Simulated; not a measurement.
# Fe2Os4, PBE: a self-consistent calculation at fixed positions

Program: an electronic-structure code (development build), plane waves with its own PAW datasets. The cell is disordered. It was generated, and needn't be a real material.

## Input

Lengths are in Å, energies in eV and positions fractional. Keys for the starting density, mixing and convergence are left out.

```yaml
crystal:
  lattice:
    - [4.379067, 0.443389, -0.419822]
    - [0.08422, 3.354686, 0.45383]
    - [0.388918, 0.462492, 5.035926]
  atoms:
    - { symbol: Fe, position: [0.349967, 0.212935, 0.128874] }
    - { symbol: Fe, position: [0.053172, 0.492884, 0.520546] }
    - { symbol: Os, position: [0.78113, 0.046454, 0.801248] }
    - { symbol: Os, position: [0.303774, 0.808208, 0.798239] }
    - { symbol: Os, position: [0.540288, 0.604395, 0.417949] }
    - { symbol: Os, position: [0.860456, 0.113873, 0.249809] }
kpoints:
  mp_grid: { grid: [4, 6, 4], shift: [0.0, 0.0, 0.5] }
magnetization:
  spin_polarized: false
scf:
  occupations: { method: fermi_dirac }
  lower_state_search: "off"
hamiltonian:
  pseudopotentials: { kind: paw }
  xc: pbe
basis:
  ecutwfc: 420
```

## Result

- Free energy: -54490.5174 eV per cell, -9081.7529 eV per atom (its zero depends on the PAW datasets)
- Energy extrapolated to zero smearing: -54490.4144 eV per cell
- Valence electrons: 96
- k-points at the start of the run: 48
- Spin: not polarised

Electrons near each atom are the smooth valence density's integral over a sphere (radii in Å: Fe 1.40, Os 1.40). The spheres may overlap, only waves up to 11 Å⁻¹ are summed, and the values aren't ionic charges.

| Atom | Electrons |
|---|---|
| Fe 1 | 17.13 |
| Fe 2 | 17.49 |
| Os 3 | 15.68 |
| Os 4 | 15.70 |
| Os 5 | 15.95 |
| Os 6 | 15.90 |

Long-wave Fourier components of the smooth valence density, as its integral over the cell times exp(-iG·r), in electrons:

| h k l | d, Å | Re | Im |
|---|---|---|---|
| 0 0 1 | 4.939 | -7.47 | -3.10 |
| 1 0 0 | 4.391 | -0.79 | -2.63 |
| 1 0 -1 | 3.341 | -10.3 | -8.44 |
| 0 1 0 | 3.277 | 3.36 | -6.35 |
| 1 0 1 | 3.225 | -6.30 | -0.94 |
| 0 1 1 | 3.072 | 6.47 | -5.73 |
| 1 1 0 | 2.786 | 3.11 | 4.11 |
| 1 1 1 | 2.627 | 1.23 | 10.7 |
| 1 -1 0 | 2.491 | -4.34 | 13.2 |
| 0 1 -1 | 2.482 | 33.8 | -12.3 |
| 0 0 2 | 2.469 | -5.94 | 1.94 |
| 1 -1 -1 | 2.420 | 9.76 | 7.18 |
| 1 1 -1 | 2.266 | 2.47 | 0.38 |
| 0 1 2 | 2.231 | -37.5 | 3.53 |

This state isn't known to be the ground state.
